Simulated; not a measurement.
# Cu4GeSi2S7N, PBEsol: a self-consistent calculation at fixed positions

Program: an electronic-structure code (development build), plane waves with its own PAW datasets. The cell is a crystal's, with a point defect. It was generated, and needn't be a real material.

## Input

Lengths are in Å, energies in eV and positions fractional. Keys for the starting density, mixing and convergence are left out.

```yaml
crystal:
  lattice:
    - [0.028089, 5.498994, 0.105299]
    - [5.841358, -2.718962, -0.124524]
    - [1.355423, -0.153408, -8.194604]
  atoms:
    - { symbol: Cu, position: [0.72532, 0.43314, 0.867934] }
    - { symbol: Cu, position: [0.282107, 0.568366, 0.132514] }
    - { symbol: Ge, position: [0.012728, 0.027772, 0.978909] }
    - { symbol: Cu, position: [0.144523, 0.239309, 0.565182] }
    - { symbol: Cu, position: [0.887731, 0.721152, 0.465] }
    - { symbol: Si, position: [0.41862, 0.849592, 0.713436] }
    - { symbol: Si, position: [0.597006, 0.1319, 0.303914] }
    - { symbol: S, position: [0.087482, 0.572528, 0.65062] }
    - { symbol: S, position: [0.470497, 0.420051, 0.348961] }
    - { symbol: S, position: [0.326261, 0.114311, 0.770092] }
    - { symbol: S, position: [0.189602, 0.868733, 0.232223] }
    - { symbol: S, position: [0.608468, 0.725133, 0.914663] }
    - { symbol: S, position: [0.895693, 0.306771, 0.070699] }
    - { symbol: S, position: [0.738901, 0.971351, 0.514469] }
    - { symbol: "N", position: [0.212255, 0.392845, 0.915548] }
kpoints:
  mp_grid: { grid: [4, 3, 3], shift: [0.5, 0.5, 0.0] }
magnetization:
  spin_polarized: false
scf:
  occupations: { method: methfessel_paxton, width: 0.0239 }
  lower_state_search: "off"
hamiltonian:
  pseudopotentials: { kind: paw }
  xc: pbesol
basis:
  ecutwfc: 420
```

## Result

- Free energy: -38424.1085 eV per cell, -2561.6072 eV per atom (its zero depends on the PAW datasets)
- Energy extrapolated to zero smearing: -38424.1085 eV per cell
- Valence electrons: 145
- k-points at the start of the run: 18
- Spin: not polarised

Electrons near each atom are the smooth valence density's integral over a sphere (radii in Å: Cu 1.40, Ge 1.40, Si 1.40, S 1.32, N 1.02). The spheres may overlap, only waves up to 11 Å⁻¹ are summed, and the values aren't ionic charges.

| Atom | Electrons |
|---|---|
| Cu 1 | 18.72 |
| Cu 2 | 18.77 |
| Ge 3 | 13.08 |
| Cu 4 | 18.78 |
| Cu 5 | 18.77 |
| Si 6 | 4.08 |
| Si 7 | 3.48 |
| S 8 | 5.56 |
| S 9 | 5.34 |
| S 10 | 5.64 |
| S 11 | 5.32 |
| S 12 | 5.49 |
| S 13 | 5.68 |
| S 14 | 5.63 |
| N 15 | 4.62 |

Long-wave Fourier components of the smooth valence density, as its integral over the cell times exp(-iG·r), in electrons:

| h k l | d, Å | Re | Im |
|---|---|---|---|
| 0 0 1 | 8.173 | 4.39 | 8.33 |
| 0 1 0 | 5.765 | -21.3 | -3.65 |
| 0 1 1 | 5.157 | 5.39 | -3.93 |
| 1 0 0 | 4.994 | 25.0 | -8.60 |
| 1 -1 0 | 4.929 | 22.4 | 0.78 |
| 1 -1 -1 | 4.442 | -25.0 | 4.76 |
| 0 1 -1 | 4.364 | -29.2 | -7.10 |
| 1 0 1 | 4.340 | -23.8 | 1.80 |
| 1 0 -1 | 4.186 | -0.01 | -5.03 |
| 0 0 2 | 4.086 | 30.4 | 1.59 |
| 1 -1 1 | 4.029 | -1.47 | 14.2 |
| 0 1 2 | 3.650 | 4.71 | -1.62 |
| 1 -1 -2 | 3.331 | -10.8 | -0.49 |
| 1 0 2 | 3.228 | -11.0 | 1.67 |

This state isn't known to be the ground state.
